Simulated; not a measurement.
# FeB2N2Se2, PBE with spin-orbit coupling: a self-consistent calculation at fixed positions

Program: an electronic-structure code (development build), plane waves with its own PAW datasets. The cell is a known structure type with other elements put in, at an estimated volume. It was generated, and needn't be a real material.

## Input

Lengths are in Å, energies in eV and positions fractional. Keys for the starting density, mixing and convergence are left out.

```yaml
crystal:
  lattice:
    - [0.0, 3.910716, 0.0]
    - [5.554639, -1.955358, 0.0]
    - [1.672505, 0.0, -6.225344]
  atoms:
    - { symbol: Fe, position: [0.0, 0.0, 0.0] }
    - { symbol: B, position: [0.75861, 0.51722, 0.778] }
    - { symbol: B, position: [0.24139, 0.48278, 0.222] }
    - { symbol: "N", position: [0.85963, 0.71926, 0.82342] }
    - { symbol: "N", position: [0.14037, 0.28074, 0.17658] }
    - { symbol: Se, position: [0.6103, 0.2206, 0.7332] }
    - { symbol: Se, position: [0.3897, 0.7794, 0.2668] }
kpoints:
  mp_grid: { grid: [5, 4, 3], shift: [0.0, 0.0, 0.0] }
magnetization:
  noncollinear: true
  spin_orbit: true
scf:
  occupations: { method: fermi_dirac }
hamiltonian:
  pseudopotentials: { kind: paw_fr }
  xc: pbe
basis:
  ecutwfc: 420
```

## Result

- Free energy: -16495.0147 eV per cell, -2356.4307 eV per atom (its zero depends on the PAW datasets)
- Energy extrapolated to zero smearing: -16494.8842 eV per cell
- Valence electrons: 64
- k-points at the start of the run: 31
- Spin: spinor wavefunctions, with every site's spin moment under 0.01 μB

Electrons near each atom are the smooth valence density's integral over a sphere (radii in Å: Fe 1.40, B 1.15, N 1.02, Se 1.40). The spheres may overlap, only waves up to 11 Å⁻¹ are summed, and the values aren't ionic charges.

| Atom | Electrons |
|---|---|
| Fe 1 | 15.24 |
| B 2 | 4.26 |
| B 3 | 4.26 |
| N 4 | 5.02 |
| N 5 | 5.02 |
| Se 6 | 15.21 |
| Se 7 | 15.21 |

Long-wave Fourier components of the smooth valence density, as its integral over the cell times exp(-iG·r), in electrons:

| h k l | d, Å | Re | Im |
|---|---|---|---|
| 0 0 1 | 6.225 | 16.5 | 0.00 |
| 0 1 0 | 5.364 | 13.0 | 0.00 |
| 0 1 1 | 4.713 | 29.5 | 0.00 |
| 1 0 0 | 3.674 | -1.02 | 0.00 |
| 1 -1 0 | 3.674 | -1.02 | 0.00 |
| 0 1 -1 | 3.625 | -5.74 | 0.00 |
| 1 0 1 | 3.295 | -6.79 | 0.00 |
| 1 -1 -1 | 3.295 | -6.79 | 0.00 |
| 0 0 2 | 3.113 | -17.0 | 0.00 |
| 0 1 2 | 3.059 | 0.93 | 0.00 |
| 1 0 -1 | 3.048 | 36.5 | 0.00 |
| 1 -1 1 | 3.048 | 36.5 | 0.00 |
| 0 2 1 | 2.735 | 20.5 | 0.00 |
| 0 2 0 | 2.682 | -11.8 | 0.00 |

A later search on this cell and these settings reached a state 93 meV per atom lower, so the state above isn't the ground state.
